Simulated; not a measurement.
# Ga2LiRh, PBE: a self-consistent calculation at fixed positions

Program: an electronic-structure code (development build), plane waves with its own PAW datasets. The cell is a known structure type with other elements put in, then strained and with its atoms displaced. It was generated, and needn't be a real material.

## Input

Lengths are in Å, energies in eV and positions fractional. Keys for the starting density, mixing and convergence are left out.

```yaml
crystal:
  lattice:
    - [-0.02143, 3.134591, 3.153223]
    - [3.056527, 0.045262, 3.086531]
    - [3.045066, 3.056438, 0.056722]
  atoms:
    - { symbol: Ga, position: [0.242568, 0.259664, 0.250658] }
    - { symbol: Ga, position: [0.764988, 0.777223, 0.703403] }
    - { symbol: Li, position: [0.560341, 0.541881, 0.437126] }
    - { symbol: Rh, position: [0.977451, 0.97525, 0.079512] }
kpoints:
  mp_grid: { grid: [5, 5, 5], shift: [0.5, 0.5, 0.5] }
magnetization:
  spin_polarized: false
scf:
  occupations: { method: fermi_dirac }
  lower_state_search: "off"
hamiltonian:
  pseudopotentials: { kind: paw }
  xc: pbe
basis:
  ecutwfc: 420
```

## Result

- Free energy: -14174.9860 eV per cell, -3543.7465 eV per atom (its zero depends on the PAW datasets)
- Energy extrapolated to zero smearing: -14174.9553 eV per cell
- Valence electrons: 46
- k-points at the start of the run: 63
- Spin: not polarised

Electrons near each atom are the smooth valence density's integral over a sphere (radii in Å: Ga 1.40, Li 1.40, Rh 1.40). The spheres may overlap, only waves up to 11 Å⁻¹ are summed, and the values aren't ionic charges.

| Atom | Electrons |
|---|---|
| Ga 1 | 12.11 |
| Ga 2 | 12.34 |
| Li 3 | 3.13 |
| Rh 4 | 16.49 |

Long-wave Fourier components of the smooth valence density, as its integral over the cell times exp(-iG·r), in electrons:

| h k l | d, Å | Re | Im |
|---|---|---|---|
| 1 0 0 | 3.614 | 11.7 | 2.52 |
| 1 1 1 | 3.581 | 10.4 | -1.97 |
| 0 1 0 | 3.512 | 11.0 | 2.33 |
| 0 0 1 | 3.494 | 5.80 | -7.10 |
| 1 1 0 | 3.090 | -6.07 | 4.65 |
| 1 0 1 | 3.071 | -6.03 | -6.06 |
| 0 1 1 | 3.061 | -6.10 | -3.99 |
| 2 1 1 | 2.223 | 23.9 | -1.66 |
| 1 -1 0 | 2.180 | 23.7 | 1.08 |
| 1 0 -1 | 2.178 | 21.3 | 0.99 |
| 1 2 1 | 2.171 | 23.4 | -2.73 |
| 1 1 2 | 2.157 | 21.4 | -2.40 |
| 0 1 -1 | 2.136 | 20.7 | -0.16 |
| 2 1 0 | 1.885 | 2.14 | 4.24 |

This state isn't known to be the ground state.
